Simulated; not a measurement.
# GaLi8O6, a composed functional: a self-consistent calculation at fixed positions

Program: an electronic-structure code (development build), plane waves with its own PAW datasets. The cell is a known structure type with other elements put in, then strained and with its atoms displaced. It was generated, and needn't be a real material.

## Input

Lengths are in Å, energies in eV and positions fractional. Keys for the starting density, mixing and convergence are left out.

```yaml
crystal:
  lattice:
    - [2.775945, 4.758949, 0.007145]
    - [-2.800928, 4.773372, -0.000445]
    - [0.015396, -3.173838, 5.177097]
  atoms:
    - { symbol: Ga, position: [0.998614, 0.00572, 0.004402] }
    - { symbol: Li, position: [0.426569, 0.126433, 0.339433] }
    - { symbol: Li, position: [0.769687, 0.455003, 0.329406] }
    - { symbol: Li, position: [0.104341, 0.775683, 0.339436] }
    - { symbol: Li, position: [0.554164, 0.898521, 0.681752] }
    - { symbol: Li, position: [0.216184, 0.550241, 0.653954] }
    - { symbol: Li, position: [0.890345, 0.195326, 0.656451] }
    - { symbol: Li, position: [0.324438, 0.329458, 0.985724] }
    - { symbol: Li, position: [0.683191, 0.649068, 0.009446] }
    - { symbol: O, position: [0.380291, 0.772484, 0.240321] }
    - { symbol: O, position: [0.085613, 0.392804, 0.24752] }
    - { symbol: O, position: [0.769008, 0.088142, 0.25367] }
    - { symbol: O, position: [0.618227, 0.232311, 0.772836] }
    - { symbol: O, position: [0.911068, 0.622074, 0.739343] }
    - { symbol: O, position: [0.216602, 0.916848, 0.754456] }
kpoints:
  mp_grid: { grid: [4, 4, 4], shift: [0.5, 0.5, 0.5] }
magnetization:
  spin_polarized: false
scf:
  occupations: { method: fermi_dirac }
  lower_state_search: "off"
hamiltonian:
  pseudopotentials: { kind: paw }
  xc: { exchange: r2scan, correlation: pbesol }
basis:
  ecutwfc: 500
```

## Result

- Free energy: -8871.3241 eV per cell, -591.4216 eV per atom (its zero depends on the PAW datasets)
- Energy extrapolated to zero smearing: -8871.1981 eV per cell
- Valence electrons: 73
- k-points at the start of the run: 32
- Spin: not polarised

Electrons near each atom are the smooth valence density's integral over a sphere (radii in Å: Ga 1.40, Li 1.40, O 0.95). The spheres may overlap, only waves up to 11 Å⁻¹ are summed, and the values aren't ionic charges.

| Atom | Electrons |
|---|---|
| Ga 1 | 12.27 |
| Li 2 | 4.06 |
| Li 3 | 3.94 |
| Li 4 | 3.97 |
| Li 5 | 4.04 |
| Li 6 | 4.12 |
| Li 7 | 4.19 |
| Li 8 | 2.83 |
| Li 9 | 2.83 |
| O 10 | 5.68 |
| O 11 | 5.73 |
| O 12 | 5.68 |
| O 13 | 5.72 |
| O 14 | 5.68 |
| O 15 | 5.71 |

Long-wave Fourier components of the smooth valence density, as its integral over the cell times exp(-iG·r), in electrons:

| h k l | d, Å | Re | Im |
|---|---|---|---|
| 0 0 1 | 5.179 | 9.27 | -0.32 |
| 0 1 0 | 4.605 | 11.0 | -0.43 |
| 1 0 0 | 4.592 | 12.0 | 0.12 |
| 1 1 -1 | 4.555 | 12.0 | -0.86 |
| 0 1 -1 | 4.102 | 10.1 | -1.67 |
| 1 0 -1 | 4.080 | 9.08 | 0.32 |
| 1 1 0 | 4.065 | 10.4 | 0.61 |
| 1 0 1 | 3.025 | 4.34 | 0.15 |
| 0 1 1 | 3.023 | 5.74 | -0.18 |
| 1 1 -2 | 3.009 | 6.90 | -0.92 |
| 1 -1 0 | 2.788 | -4.99 | -0.62 |
| 1 2 -1 | 2.767 | -6.71 | 0.47 |
| 2 1 -1 | 2.755 | -5.62 | -0.92 |
| 0 1 -2 | 2.615 | 2.09 | -1.18 |

This state isn't known to be the ground state.
